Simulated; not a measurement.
# Gd2Ag2Au2, r2SCAN: a self-consistent calculation at fixed positions

Program: an electronic-structure code (development build), plane waves with its own PAW datasets. The cell is a known structure type with other elements put in, then strained and with its atoms displaced. It was generated, and needn't be a real material.

## Input

Lengths are in Å, energies in eV and positions fractional. Keys for the starting density, mixing and convergence are left out.

```yaml
crystal:
  lattice:
    - [2.416443, 3.856954, -0.236852]
    - [-2.342176, 3.814076, -0.179472]
    - [-0.089864, -0.376445, 7.156514]
  atoms:
    - { symbol: Gd, position: [0.995213, 0.021792, 0.001721] }
    - { symbol: Gd, position: [0.012834, 0.003476, 0.489363] }
    - { symbol: Ag, position: [0.377316, 0.322491, 0.703337] }
    - { symbol: Ag, position: [0.71344, 0.687809, 0.181803] }
    - { symbol: Au, position: [0.324596, 0.355984, 0.266454] }
    - { symbol: Au, position: [0.662323, 0.665302, 0.799053] }
kpoints:
  mp_grid: { grid: [5, 5, 3], shift: [0.5, 0.0, 0.0] }
magnetization:
  spin_polarized: false
scf:
  occupations: { method: gaussian, width: 0.0229 }
  lower_state_search: standard
hamiltonian:
  pseudopotentials: { kind: paw }
  xc: r2scan
basis:
  ecutwfc: 500
```

## Result

- Free energy: -60213.8459 eV per cell, -10035.6410 eV per atom (its zero depends on the PAW datasets)
- Energy extrapolated to zero smearing: -60213.8456 eV per cell
- Valence electrons: 112
- k-points at the start of the run: 38
- Spin: not polarised

Electrons near each atom are the smooth valence density's integral over a sphere (radii in Å: Gd 1.40, Ag 1.40, Au 1.40). The spheres may overlap, only waves up to 11 Å⁻¹ are summed, and the values aren't ionic charges.

| Atom | Electrons |
|---|---|
| Gd 1 | 15.93 |
| Gd 2 | 15.85 |
| Ag 3 | 18.30 |
| Ag 4 | 18.35 |
| Au 5 | 18.01 |
| Au 6 | 18.07 |

Long-wave Fourier components of the smooth valence density, as its integral over the cell times exp(-iG·r), in electrons:

| h k l | d, Å | Re | Im |
|---|---|---|---|
| 0 0 1 | 7.124 | 5.74 | -1.13 |
| 1 0 0 | 4.069 | -2.43 | 2.93 |
| 0 1 0 | 4.008 | -2.82 | -0.57 |
| 1 1 0 | 3.819 | -4.05 | 3.13 |
| 1 0 -1 | 3.655 | 1.20 | 23.3 |
| 0 0 2 | 3.562 | -21.1 | -6.61 |
| 0 1 -1 | 3.549 | -4.19 | 12.5 |
| 1 1 -1 | 3.525 | -7.72 | -17.1 |
| 0 1 1 | 3.440 | 0.82 | 11.8 |
| 1 0 1 | 3.422 | -0.66 | 6.04 |
| 1 1 1 | 3.226 | -1.95 | -6.73 |
| 1 0 -2 | 2.788 | 37.2 | -2.79 |
| 1 1 -2 | 2.755 | 32.7 | -15.2 |
| 0 1 -2 | 2.712 | 38.4 | -1.94 |

This state isn't known to be the ground state.
